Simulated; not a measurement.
# YbGe2Pt2, LDA: a self-consistent calculation at fixed positions

Program: an electronic-structure code (development build), plane waves with its own PAW datasets. The cell is a known structure type with other elements put in, then strained and with its atoms displaced. It was generated, and needn't be a real material.

## Input

Lengths are in Å, energies in eV and positions fractional. Keys for the starting density, mixing and convergence are left out.

```yaml
crystal:
  lattice:
    - [-0.06712, 4.186927, 0.061178]
    - [4.295905, -0.06712, -0.021512]
    - [2.139503, 1.988495, -4.938983]
  atoms:
    - { symbol: Yb, position: [0.029711, 0.980989, 0.02169] }
    - { symbol: Ge, position: [0.312354, 0.364484, 0.296547] }
    - { symbol: Ge, position: [0.532363, 0.518524, 0.814657] }
    - { symbol: Pt, position: [0.785446, 0.255218, 0.483468] }
    - { symbol: Pt, position: [0.246166, 0.828403, 0.525698] }
kpoints:
  mp_grid: { grid: [5, 5, 4], shift: [0.0, 0.0, 0.0] }
magnetization:
  spin_polarized: true
  magnetic_field: 5.82
scf:
  occupations: { method: fermi_dirac }
hamiltonian:
  pseudopotentials: { kind: paw }
  xc: lda
basis:
  ecutwfc: 420
```

## Result

- Free energy: -46483.4024 eV per cell, -9296.6805 eV per atom (its zero depends on the PAW datasets)
- Energy extrapolated to zero smearing: -46483.3336 eV per cell
- Valence electrons: 88
- k-points at the start of the run: 51
- Spin: collinear, with every site's spin moment under 0.01 μB

Electrons near each atom are the smooth valence density's integral over a sphere (radii in Å: Yb 1.40, Ge 1.40, Pt 1.40). The spheres may overlap, only waves up to 11 Å⁻¹ are summed, and the values aren't ionic charges.

| Atom | Electrons |
|---|---|
| Yb 1 | 22.10 |
| Ge 2 | 14.38 |
| Ge 3 | 13.29 |
| Pt 4 | 17.46 |
| Pt 5 | 17.36 |

Long-wave Fourier components of the smooth valence density, as its integral over the cell times exp(-iG·r), in electrons:

| h k l | d, Å | Re | Im |
|---|---|---|---|
| 0 0 1 | 4.957 | -7.86 | -2.41 |
| 0 1 1 | 3.954 | -1.64 | 2.20 |
| 0 1 0 | 3.927 | 6.28 | -6.36 |
| 1 0 0 | 3.895 | 6.70 | -11.8 |
| 1 0 1 | 3.816 | 3.15 | -8.03 |
| 1 -1 0 | 3.045 | 14.4 | -6.10 |
| 1 1 1 | 2.951 | 12.5 | 13.5 |
| 0 1 2 | 2.631 | 37.4 | -9.94 |
| 1 0 -1 | 2.630 | 17.2 | 7.42 |
| 1 -1 -1 | 2.627 | 28.9 | -0.60 |
| 0 1 -1 | 2.607 | 18.2 | 8.98 |
| 1 -1 1 | 2.563 | 35.6 | -4.98 |
| 1 0 2 | 2.558 | 22.5 | -8.68 |
| 1 1 0 | 2.551 | 36.1 | -2.45 |

This state isn't known to be the ground state.
